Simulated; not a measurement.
# N2, PBE: a self-consistent calculation at fixed positions

Program: an electronic-structure code (development build), plane waves with its own PAW datasets. The system is an isolated atom, molecule or cluster in a periodic box.

## Input

Lengths are in Å, energies in eV and positions fractional. Keys for the starting density, mixing and convergence are left out.

```yaml
crystal:
  lattice:
    - [10.171587, 0.0, 0.0]
    - [0.0, 9.239606, 0.0]
    - [0.0, 0.0, 9.438276]
  atoms:
    - { symbol: "N", position: [0.178122, 0.807296, 0.635077] }
    - { symbol: "N", position: [0.293665, 0.919533, 0.760975] }
kpoints:
  mp_grid: { grid: [1, 1, 1], shift: [0.0, 0.0, 0.0] }
magnetization:
  spin_polarized: false
scf:
  occupations: { method: fermi_dirac }
  lower_state_search: "off"
hamiltonian:
  pseudopotentials: { kind: paw }
  xc: pbe
basis:
  ecutwfc: 420
```

## Result

- Free energy: -757.5509 eV per cell, -378.7754 eV per atom (its zero depends on the PAW datasets)
- Energy extrapolated to zero smearing: -757.5493 eV per cell
- Valence electrons: 10
- k-points at the start of the run: 1
- Spin: not polarised

Electrons near each atom are the smooth valence density's integral over a sphere (radii in Å: N 1.02). The spheres may overlap, only waves up to 11 Å⁻¹ are summed, and the values aren't ionic charges.

| Atom | Electrons |
|---|---|
| N 1 | 4.02 |
| N 2 | 4.02 |

Long-wave Fourier components of the smooth valence density, as its integral over the cell times exp(-iG·r), in electrons:

| h k l | d, Å | Re | Im |
|---|---|---|---|
| 1 0 0 | 10.172 | 0.79 | -8.90 |
| 0 0 1 | 9.438 | -2.81 | 8.30 |
| 0 1 0 | 9.240 | 5.81 | 6.73 |
| 1 0 1 | 6.919 | 6.06 | 2.67 |
| 1 0 -1 | 6.919 | -8.81 | 2.14 |
| 1 1 0 | 6.839 | 5.57 | -4.01 |
| 1 -1 0 | 6.839 | -6.30 | -6.50 |
| 0 1 1 | 6.603 | -6.14 | 2.49 |
| 0 1 -1 | 6.603 | 4.55 | -7.74 |
| 1 1 1 | 5.538 | 1.14 | 3.72 |
| 1 1 -1 | 5.538 | -6.65 | -4.75 |
| 1 -1 1 | 5.538 | 7.15 | -3.39 |
| 1 -1 -1 | 5.538 | -3.65 | 7.10 |
| 2 0 0 | 5.086 | -6.19 | -1.11 |

This state isn't known to be the ground state.
